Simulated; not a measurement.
# Pb4Ni6S4, PBE: a self-consistent calculation at fixed positions

Program: an electronic-structure code (development build), plane waves with its own PAW datasets. The cell is strained, with displaced atoms. It was generated, and needn't be a real material.

## Input

Lengths are in Å, energies in eV and positions fractional. Keys for the starting density, mixing and convergence are left out.

```yaml
crystal:
  lattice:
    - [0.325717, -6.367926, -4.446684]
    - [-0.018937, 3.205227, -4.47675]
    - [5.602212, -0.198986, -0.117511]
  atoms:
    - { symbol: Pb, position: [0.997897, 0.992388, 0.028731] }
    - { symbol: Pb, position: [0.496859, 0.484393, 0.495895] }
    - { symbol: Pb, position: [0.960653, 0.473957, 0.506754] }
    - { symbol: Pb, position: [0.516647, 0.018681, 0.987978] }
    - { symbol: Ni, position: [0.976168, 0.021881, 0.487494] }
    - { symbol: Ni, position: [0.480435, 0.492244, 0.014573] }
    - { symbol: Ni, position: [0.251736, 0.749261, 0.757275] }
    - { symbol: Ni, position: [0.774665, 0.222034, 0.250197] }
    - { symbol: Ni, position: [0.240163, 0.212878, 0.776479] }
    - { symbol: Ni, position: [0.749431, 0.745328, 0.241008] }
    - { symbol: S, position: [0.204042, 0.507974, 0.085943] }
    - { symbol: S, position: [0.703267, 0.000769, 0.577646] }
    - { symbol: S, position: [0.266244, 0.020981, 0.403834] }
    - { symbol: S, position: [0.7703, 0.455982, 0.941163] }
kpoints:
  mp_grid: { grid: [3, 3, 3], shift: [0.5, 0.5, 0.0] }
magnetization:
  spin_polarized: false
scf:
  occupations: { method: fermi_dirac }
  lower_state_search: "off"
hamiltonian:
  pseudopotentials: { kind: paw }
  xc: pbe
basis:
  ecutwfc: 420
```

## Result

- Free energy: -86274.1153 eV per cell, -6162.4368 eV per atom (its zero depends on the PAW datasets)
- Energy extrapolated to zero smearing: -86274.0014 eV per cell
- Valence electrons: 188
- k-points at the start of the run: 14
- Spin: not polarised

Electrons near each atom are the smooth valence density's integral over a sphere (radii in Å: Pb 1.40, Ni 1.38, S 1.32). The spheres may overlap, only waves up to 11 Å⁻¹ are summed, and the values aren't ionic charges.

| Atom | Electrons |
|---|---|
| Pb 1 | 12.23 |
| Pb 2 | 12.01 |
| Pb 3 | 12.13 |
| Pb 4 | 12.08 |
| Ni 5 | 18.07 |
| Ni 6 | 17.89 |
| Ni 7 | 17.59 |
| Ni 8 | 18.24 |
| Ni 9 | 17.69 |
| Ni 10 | 17.78 |
| S 11 | 5.44 |
| S 12 | 5.54 |
| S 13 | 5.35 |
| S 14 | 5.51 |

Long-wave Fourier components of the smooth valence density, as its integral over the cell times exp(-iG·r), in electrons:

| h k l | d, Å | Re | Im |
|---|---|---|---|
| 1 0 0 | 7.746 | 3.21 | 4.51 |
| 0 0 1 | 5.588 | 4.59 | -5.23 |
| 0 1 0 | 5.505 | 6.24 | -7.75 |
| 1 0 1 | 4.721 | 27.0 | -11.7 |
| 1 -1 0 | 4.512 | 27.3 | 5.69 |
| 1 1 0 | 4.464 | 30.3 | -2.15 |
| 1 0 -1 | 4.363 | -81.8 | -3.44 |
| 0 1 -1 | 3.934 | -4.83 | 1.38 |
| 0 1 1 | 3.910 | -5.33 | 2.40 |
| 2 0 0 | 3.873 | -7.71 | 11.9 |
| 1 -1 1 | 3.605 | 8.03 | -9.64 |
| 1 1 1 | 3.563 | 1.95 | 2.12 |
| 1 -1 -1 | 3.422 | -4.67 | 3.94 |
| 1 1 -1 | 3.417 | -6.01 | 9.69 |

This state isn't known to be the ground state.
